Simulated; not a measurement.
# P2I4, PBE: a self-consistent calculation at fixed positions

Program: an electronic-structure code (development build), plane waves with its own PAW datasets. The cell matches entry 2004493 of the Crystallography Open Database, at 0.999 times its volume per atom.

## Input

Lengths are in Å, energies in eV and positions fractional. Keys for the starting density, mixing and convergence are left out.

```yaml
crystal:
  lattice:
    - [4.459828, 0.0, 0.0]
    - [1.006846, 6.969799, 0.0]
    - [2.042773, 0.897664, 6.996902]
  atoms:
    - { symbol: P, position: [0.607, 0.1395, 0.9628] }
    - { symbol: P, position: [0.393, 0.8605, 0.0372] }
    - { symbol: I, position: [0.44239, 0.22834, 0.66245] }
    - { symbol: I, position: [0.55761, 0.77166, 0.33755] }
    - { symbol: I, position: [0.18239, 0.3085, 0.19424] }
    - { symbol: I, position: [0.81761, 0.6915, 0.80576] }
kpoints:
  mp_grid: { grid: [4, 3, 3], shift: [0.5, 0.0, 0.5] }
magnetization:
  spin_polarized: false
scf:
  occupations: { method: fermi_dirac }
  lower_state_search: "off"
hamiltonian:
  pseudopotentials: { kind: paw }
  xc: pbe
basis:
  ecutwfc: 420
```

## Result

- Free energy: -31563.2527 eV per cell, -5260.5421 eV per atom (its zero depends on the PAW datasets)
- Energy extrapolated to zero smearing: -31563.2527 eV per cell
- Valence electrons: 78
- k-points at the start of the run: 18
- Spin: not polarised

Electrons near each atom are the smooth valence density's integral over a sphere (radii in Å: P 1.39, I 1.40). The spheres may overlap, only waves up to 11 Å⁻¹ are summed, and the values aren't ionic charges.

| Atom | Electrons |
|---|---|
| P 1 | 4.50 |
| P 2 | 4.50 |
| I 3 | 15.08 |
| I 4 | 15.08 |
| I 5 | 15.08 |
| I 6 | 15.08 |

Long-wave Fourier components of the smooth valence density, as its integral over the cell times exp(-iG·r), in electrons:

| h k l | d, Å | Re | Im |
|---|---|---|---|
| 0 0 1 | 6.997 | 2.46 | 0.00 |
| 0 1 0 | 6.913 | -1.57 | 0.00 |
| 0 1 1 | 5.264 | -0.85 | 0.00 |
| 0 1 -1 | 4.632 | -1.67 | 0.00 |
| 1 0 0 | 4.261 | -17.8 | 0.00 |
| 1 0 1 | 4.153 | -3.04 | 0.00 |
| 1 1 1 | 3.875 | -23.0 | 0.00 |
| 1 1 0 | 3.808 | -35.4 | 0.00 |
| 0 0 2 | 3.498 | -23.7 | 0.00 |
| 1 -1 0 | 3.470 | 16.7 | 0.00 |
| 0 2 0 | 3.457 | -39.1 | 0.00 |
| 1 -1 1 | 3.311 | 31.7 | 0.00 |
| 0 1 2 | 3.295 | -24.0 | 0.00 |
| 1 0 -1 | 3.279 | 23.3 | 0.00 |

This state isn't known to be the ground state.
